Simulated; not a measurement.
# Rh4Zr4As4, a composed functional: a self-consistent calculation at fixed positions

Program: an electronic-structure code (development build), plane waves with its own PAW datasets. The cell is a known structure type with other elements put in, then strained and with its atoms displaced. It was generated, and needn't be a real material.

## Input

Lengths are in Å, energies in eV and positions fractional. Keys for the starting density, mixing and convergence are left out.

```yaml
crystal:
  lattice:
    - [6.285676, 0.013397, -0.073108]
    - [0.008071, 3.707065, 0.052873]
    - [-0.085273, 0.102365, 7.323702]
  atoms:
    - { symbol: Rh, position: [0.876191, 0.205833, 0.053856] }
    - { symbol: Rh, position: [0.623493, 0.744842, 0.574274] }
    - { symbol: Rh, position: [0.378425, 0.248621, 0.443697] }
    - { symbol: Rh, position: [0.149806, 0.744124, 0.948118] }
    - { symbol: Zr, position: [0.988203, 0.282132, 0.685543] }
    - { symbol: Zr, position: [0.532874, 0.725605, 0.168407] }
    - { symbol: Zr, position: [0.49068, 0.25785, 0.842103] }
    - { symbol: Zr, position: [0.027085, 0.757876, 0.322157] }
    - { symbol: As, position: [0.235619, 0.272411, 0.113464] }
    - { symbol: As, position: [0.295559, 0.790705, 0.614623] }
    - { symbol: As, position: [0.732943, 0.26164, 0.388056] }
    - { symbol: As, position: [0.739561, 0.725191, 0.883318] }
kpoints:
  mp_grid: { grid: [3, 5, 3], shift: [0.0, 0.5, 0.0] }
magnetization:
  spin_polarized: false
scf:
  occupations: { method: cold, width: 0.0145 }
  lower_state_search: "off"
hamiltonian:
  pseudopotentials: { kind: paw }
  xc: { exchange: b88, correlation: vwn5 }
basis:
  ecutwfc: 420
```

## Result

- Free energy: -62472.4598 eV per cell, -5206.0383 eV per atom (its zero depends on the PAW datasets)
- Energy extrapolated to zero smearing: -62472.4599 eV per cell
- Valence electrons: 176
- k-points at the start of the run: 23
- Spin: not polarised

Electrons near each atom are the smooth valence density's integral over a sphere (radii in Å: Rh 1.40, Zr 1.40, As 1.40). The spheres may overlap, only waves up to 11 Å⁻¹ are summed, and the values aren't ionic charges.

| Atom | Electrons |
|---|---|
| Rh 1 | 17.01 |
| Rh 2 | 17.26 |
| Rh 3 | 17.16 |
| Rh 4 | 17.05 |
| Zr 5 | 10.32 |
| Zr 6 | 10.52 |
| Zr 7 | 10.67 |
| Zr 8 | 10.38 |
| As 9 | 15.34 |
| As 10 | 15.50 |
| As 11 | 15.03 |
| As 12 | 15.24 |

Long-wave Fourier components of the smooth valence density, as the integral over the cell of the density times exp(-iG·r), in electrons:

| h k l | d, Å | Re | Im |
|---|---|---|---|
| 0 0 1 | 7.320 | 2.91 | 1.67 |
| 1 0 0 | 6.284 | -6.96 | -0.49 |
| 1 0 -1 | 4.824 | 24.6 | 3.32 |
| 1 0 1 | 4.714 | 21.8 | -4.74 |
| 0 1 0 | 3.706 | -1.31 | 0.15 |
| 0 0 2 | 3.660 | 26.2 | -1.23 |
| 0 1 1 | 3.345 | -22.6 | 0.26 |
| 0 1 -1 | 3.269 | 19.9 | 0.61 |
| 1 1 0 | 3.199 | 2.18 | -5.72 |
| 1 0 -2 | 3.195 | 14.0 | -2.79 |
| 1 -1 0 | 3.186 | 1.42 | 2.47 |
| 2 0 0 | 3.142 | -17.8 | -2.28 |
| 1 0 2 | 3.131 | -18.7 | -2.29 |
| 1 -1 -1 | 2.960 | 6.17 | 8.24 |

This state isn't known to be the ground state.
